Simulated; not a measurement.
# O6NiMoSr2, PBE: a self-consistent calculation at fixed positions

Program: an electronic-structure code (development build), plane waves with its own PAW datasets. The cell is strained, with displaced atoms. It was generated, and needn't be a real material.

## Input

Lengths are in Å, energies in eV and positions fractional. Keys for the starting density, mixing and convergence are left out.

```yaml
crystal:
  lattice:
    - [-0.24216, 5.348095, 0.145759]
    - [5.986742, -0.24216, -0.027713]
    - [2.892005, 2.449276, -4.117438]
  atoms:
    - { symbol: O, position: [0.248792, 0.258407, 0.48362] }
    - { symbol: O, position: [0.772049, 0.752924, 0.467094] }
    - { symbol: Ni, position: [0.457641, 0.482904, 0.038453] }
    - { symbol: Mo, position: [0.977134, 0.980916, 0.027255] }
    - { symbol: Sr, position: [0.76087, 0.239248, 0.511537] }
    - { symbol: Sr, position: [0.243467, 0.765364, 0.497396] }
    - { symbol: O, position: [0.208957, 0.239042, 0.012318] }
    - { symbol: O, position: [0.301291, 0.773576, 0.990294] }
    - { symbol: O, position: [0.740354, 0.737092, 0.021891] }
    - { symbol: O, position: [0.760104, 0.24768, 0.982378] }
kpoints:
  mp_grid: { grid: [4, 4, 4], shift: [0.5, 0.0, 0.0] }
magnetization:
  spin_polarized: false
scf:
  occupations: { method: fermi_dirac }
  lower_state_search: "off"
hamiltonian:
  pseudopotentials: { kind: paw }
  xc: pbe
basis:
  ecutwfc: 420
```

## Result

- Free energy: -21293.6019 eV per cell, -2129.3602 eV per atom (its zero depends on the PAW datasets)
- Energy extrapolated to zero smearing: -21293.5115 eV per cell
- Valence electrons: 88
- k-points at the start of the run: 32
- Spin: not polarised

Electrons near each atom are the smooth valence density's integral over a sphere (radii in Å: O 0.95, Ni 1.38, Mo 1.40, Sr 1.40). The spheres may overlap, only waves up to 11 Å⁻¹ are summed, and the values aren't ionic charges.

| Atom | Electrons |
|---|---|
| O 1 | 5.64 |
| O 2 | 5.70 |
| Ni 3 | 17.99 |
| Mo 4 | 13.52 |
| Sr 5 | 8.02 |
| Sr 6 | 8.00 |
| O 7 | 5.73 |
| O 8 | 5.61 |
| O 9 | 5.69 |
| O 10 | 5.61 |

Long-wave Fourier components of the smooth valence density, as its integral over the cell times exp(-iG·r), in electrons:

| h k l | d, Å | Re | Im |
|---|---|---|---|
| 0 1 1 | 4.869 | -3.42 | 1.78 |
| 0 1 0 | 4.841 | -3.40 | -0.60 |
| 1 0 0 | 4.600 | -3.67 | -2.33 |
| 1 0 1 | 4.390 | -7.22 | -0.33 |
| 0 0 1 | 4.172 | 22.2 | -6.78 |
| 1 -1 0 | 4.155 | 22.5 | 4.50 |
| 1 1 1 | 3.817 | 22.0 | 1.04 |
| 1 -1 -1 | 3.011 | 20.2 | 12.3 |
| 0 2 1 | 2.985 | 21.2 | 0.42 |
| 1 -1 1 | 2.881 | 20.1 | -3.37 |
| 1 1 0 | 2.864 | 19.1 | 3.15 |
| 1 1 2 | 2.771 | 19.6 | -5.31 |
| 2 0 1 | 2.664 | 19.3 | 4.85 |
| 1 -2 -1 | 2.597 | -4.13 | -3.22 |

This state isn't known to be the ground state.
